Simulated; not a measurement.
# C2B4Li4, r2SCAN: a self-consistent calculation at fixed positions

Program: an electronic-structure code (development build), plane waves with its own PAW datasets. The cell is strained, with displaced atoms. It was generated, and needn't be a real material.

## Input

Lengths are in Å, energies in eV and positions fractional. Keys for the starting density, mixing and convergence are left out.

```yaml
crystal:
  lattice:
    - [4.092854, -0.001826, -0.065079]
    - [-0.001826, 4.307915, -0.226066]
    - [-0.111726, -0.388101, 7.008485]
  atoms:
    - { symbol: C, position: [0.983267, 0.515566, 0.207393] }
    - { symbol: C, position: [0.486988, 0.988106, 0.771767] }
    - { symbol: B, position: [0.224373, 0.518671, 0.047055] }
    - { symbol: B, position: [0.503538, 0.782446, 0.950459] }
    - { symbol: B, position: [0.778931, 0.491646, 0.059409] }
    - { symbol: B, position: [0.507911, 0.220476, 0.939651] }
    - { symbol: Li, position: [0.98263, 0.01899, 0.506395] }
    - { symbol: Li, position: [0.509552, 0.494188, 0.503056] }
    - { symbol: Li, position: [0.496872, 0.998327, 0.21966] }
    - { symbol: Li, position: [0.005448, 0.519264, 0.783613] }
kpoints:
  mp_grid: { grid: [5, 4, 3], shift: [0.0, 0.0, 0.5] }
magnetization:
  spin_polarized: false
scf:
  occupations: { method: fermi_dirac }
  lower_state_search: "off"
hamiltonian:
  pseudopotentials: { kind: paw }
  xc: r2scan
basis:
  ecutwfc: 500
```

## Result

- Free energy: -1944.6425 eV per cell, -194.4643 eV per atom (its zero depends on the PAW datasets)
- Energy extrapolated to zero smearing: -1944.6119 eV per cell
- Valence electrons: 32
- k-points at the start of the run: 31
- Spin: not polarised

Electrons near each atom are the smooth valence density's integral over a sphere (radii in Å: C 1.06, B 1.15, Li 1.40). The spheres may overlap, only waves up to 11 Å⁻¹ are summed, and the values aren't ionic charges.

| Atom | Electrons |
|---|---|
| C 1 | 4.20 |
| C 2 | 3.90 |
| B 3 | 3.38 |
| B 4 | 3.18 |
| B 5 | 3.89 |
| B 6 | 3.49 |
| Li 7 | 2.45 |
| Li 8 | 2.39 |
| Li 9 | 2.86 |
| Li 10 | 2.91 |

Long-wave Fourier components of the smooth valence density, as its integral over the cell times exp(-iG·r), in electrons:

| h k l | d, Å | Re | Im |
|---|---|---|---|
| 0 0 1 | 6.976 | 7.25 | 0.30 |
| 0 1 0 | 4.289 | -3.25 | 0.67 |
| 1 0 0 | 4.091 | -3.22 | 0.43 |
| 0 1 -1 | 3.843 | -3.28 | -2.65 |
| 1 0 -1 | 3.579 | -2.94 | 2.69 |
| 0 1 1 | 3.490 | -3.00 | 3.54 |
| 0 0 2 | 3.488 | 0.52 | -0.81 |
| 1 0 1 | 3.481 | -1.58 | -3.09 |
| 1 -1 0 | 2.966 | -6.16 | -0.48 |
| 1 1 0 | 2.955 | -5.46 | -0.21 |
| 0 1 -2 | 2.861 | -2.05 | -2.50 |
| 1 1 -1 | 2.821 | -5.45 | -0.02 |
| 1 -1 1 | 2.781 | -6.36 | -0.27 |
| 1 0 -2 | 2.697 | -1.60 | 1.99 |

This state isn't known to be the ground state.
